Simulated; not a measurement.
# Ba4Mg2P4, PBE: a self-consistent calculation at fixed positions

Program: an electronic-structure code (development build), plane waves with its own PAW datasets. The cell is a known structure type with other elements put in, then strained and with its atoms displaced. It was generated, and needn't be a real material.

## Input

Lengths are in Å, energies in eV and positions fractional. Keys for the starting density, mixing and convergence are left out.

```yaml
crystal:
  lattice:
    - [-0.091305, -0.005069, 6.389671]
    - [6.845084, 0.009792, -0.096611]
    - [3.477694, 6.559942, -3.248344]
  atoms:
    - { symbol: Ba, position: [0.343229, 0.842453, 0.712483] }
    - { symbol: Ba, position: [0.6579, 0.164591, 0.287363] }
    - { symbol: Ba, position: [0.132113, 0.537365, 0.268772] }
    - { symbol: Ba, position: [0.839656, 0.476687, 0.698339] }
    - { symbol: Mg, position: [0.231873, 0.015033, 0.966251] }
    - { symbol: Mg, position: [0.756981, 0.996792, 0.998266] }
    - { symbol: P, position: [0.115913, 0.088963, 0.21811] }
    - { symbol: P, position: [0.898439, 0.912614, 0.787362] }
    - { symbol: P, position: [0.385201, 0.309355, 0.782464] }
    - { symbol: P, position: [0.596548, 0.69698, 0.208502] }
kpoints:
  mp_grid: { grid: [3, 3, 3], shift: [0.5, 0.5, 0.0] }
magnetization:
  spin_polarized: false
scf:
  occupations: { method: fermi_dirac }
  lower_state_search: "off"
hamiltonian:
  pseudopotentials: { kind: paw }
  xc: pbe
basis:
  ecutwfc: 420
```

## Result

- Free energy: -30678.0862 eV per cell, -3067.8086 eV per atom (its zero depends on the PAW datasets)
- Energy extrapolated to zero smearing: -30678.0854 eV per cell
- Valence electrons: 80
- k-points at the start of the run: 14
- Spin: not polarised

Electrons near each atom are the smooth valence density's integral over a sphere (radii in Å: Ba 1.40, Mg 1.40, P 1.39). The spheres may overlap, only waves up to 11 Å⁻¹ are summed, and the values aren't ionic charges.

| Atom | Electrons |
|---|---|
| Ba 1 | 7.40 |
| Ba 2 | 7.38 |
| Ba 3 | 7.38 |
| Ba 4 | 7.37 |
| Mg 5 | 9.36 |
| Mg 6 | 9.23 |
| P 7 | 4.47 |
| P 8 | 4.59 |
| P 9 | 4.50 |
| P 10 | 4.49 |

Long-wave Fourier components of the smooth valence density, as its integral over the cell times exp(-iG·r), in electrons:

| h k l | d, Å | Re | Im |
|---|---|---|---|
| 0 0 1 | 6.553 | 14.9 | 1.63 |
| 0 1 1 | 6.073 | 13.9 | 2.09 |
| 0 1 0 | 6.059 | 15.4 | -0.18 |
| 1 0 -1 | 5.745 | -0.96 | -0.41 |
| 1 0 0 | 5.739 | 2.05 | 0.16 |
| 1 -1 -1 | 4.737 | -2.05 | -0.31 |
| 1 1 0 | 4.605 | 0.19 | -0.56 |
| 1 -1 -2 | 3.845 | 6.53 | -0.49 |
| 1 -1 0 | 3.833 | -4.46 | -0.86 |
| 1 1 1 | 3.769 | 8.44 | 1.36 |
| 1 1 -1 | 3.766 | -7.81 | 0.68 |
| 0 1 2 | 3.687 | 20.1 | 4.46 |
| 0 1 -1 | 3.677 | 20.2 | -2.16 |
| 1 0 -2 | 3.608 | -2.04 | 1.27 |

This state isn't known to be the ground state.
